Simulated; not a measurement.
# Si2LaCu2, HSE06: a self-consistent calculation at fixed positions

Program: an electronic-structure code (development build), plane waves with its own PAW datasets. The cell is a known structure type with other elements put in, at an estimated volume. It was generated, and needn't be a real material.

## Input

Lengths are in Å, energies in eV and positions fractional. Keys for the starting density, mixing and convergence are left out.

```yaml
crystal:
  lattice:
    - [0.0, 4.149608, 0.0]
    - [4.149608, 0.0, 0.0]
    - [2.074804, 2.074804, -5.135654]
  atoms:
    - { symbol: Si, position: [0.384, 0.384, 0.232] }
    - { symbol: Si, position: [0.616, 0.616, 0.768] }
    - { symbol: La, position: [0.0, 0.0, 0.0] }
    - { symbol: Cu, position: [0.75, 0.25, 0.5] }
    - { symbol: Cu, position: [0.25, 0.75, 0.5] }
kpoints:
  mp_grid: { grid: [3, 3, 3], shift: [0, 0, 0] }
magnetization:
  spin_polarized: false
scf:
  occupations: { method: fermi_dirac }
hamiltonian:
  pseudopotentials: { kind: paw }
  xc: hse06
basis:
  ecutwfc: 420
```

## Result

The hybrid ran on the mesh above. Its free energy and density were then corrected to a 5×5×4 mesh, by adding the change that a PBE run showed between the two meshes.

- Free energy: -20778.5419 eV per cell, -4155.7084 eV per atom (its zero depends on the PAW datasets)
- Valence electrons: 57
- k-points at the start of the run: 6
- Spin: not polarised

Electrons near each atom are the smooth valence density's integral over a sphere (radii in Å: Si 1.40, La 1.40, Cu 1.40). The spheres may overlap, only waves up to 11 Å⁻¹ are summed, and the values aren't ionic charges.

| Atom | Electrons |
|---|---|
| Si 1 | 3.54 |
| Si 2 | 3.54 |
| La 3 | 8.14 |
| Cu 4 | 18.74 |
| Cu 5 | 18.74 |

Long-wave Fourier components of the smooth valence density, as its integral over the cell times exp(-iG·r), in electrons:

| h k l | d, Å | Re | Im |
|---|---|---|---|
| 0 0 1 | 5.136 | -26.4 | 0.00 |
| 0 1 0 | 3.848 | 2.88 | 0.00 |
| 0 1 1 | 3.848 | 2.88 | 0.00 |
| 1 0 0 | 3.848 | 2.88 | 0.00 |
| 1 0 1 | 3.848 | 2.88 | 0.00 |
| 1 1 1 | 2.934 | -23.3 | 0.00 |
| 1 -1 0 | 2.934 | -23.2 | 0.00 |
| 0 1 2 | 2.641 | 3.86 | 0.00 |
| 0 1 -1 | 2.641 | 3.86 | 0.00 |
| 1 0 2 | 2.641 | 3.86 | 0.00 |
| 1 0 -1 | 2.641 | 3.86 | 0.00 |
| 0 0 2 | 2.568 | 28.7 | 0.00 |
| 1 1 0 | 2.548 | 29.9 | 0.00 |
| 1 1 2 | 2.548 | 29.8 | 0.00 |

This state isn't known to be the ground state.
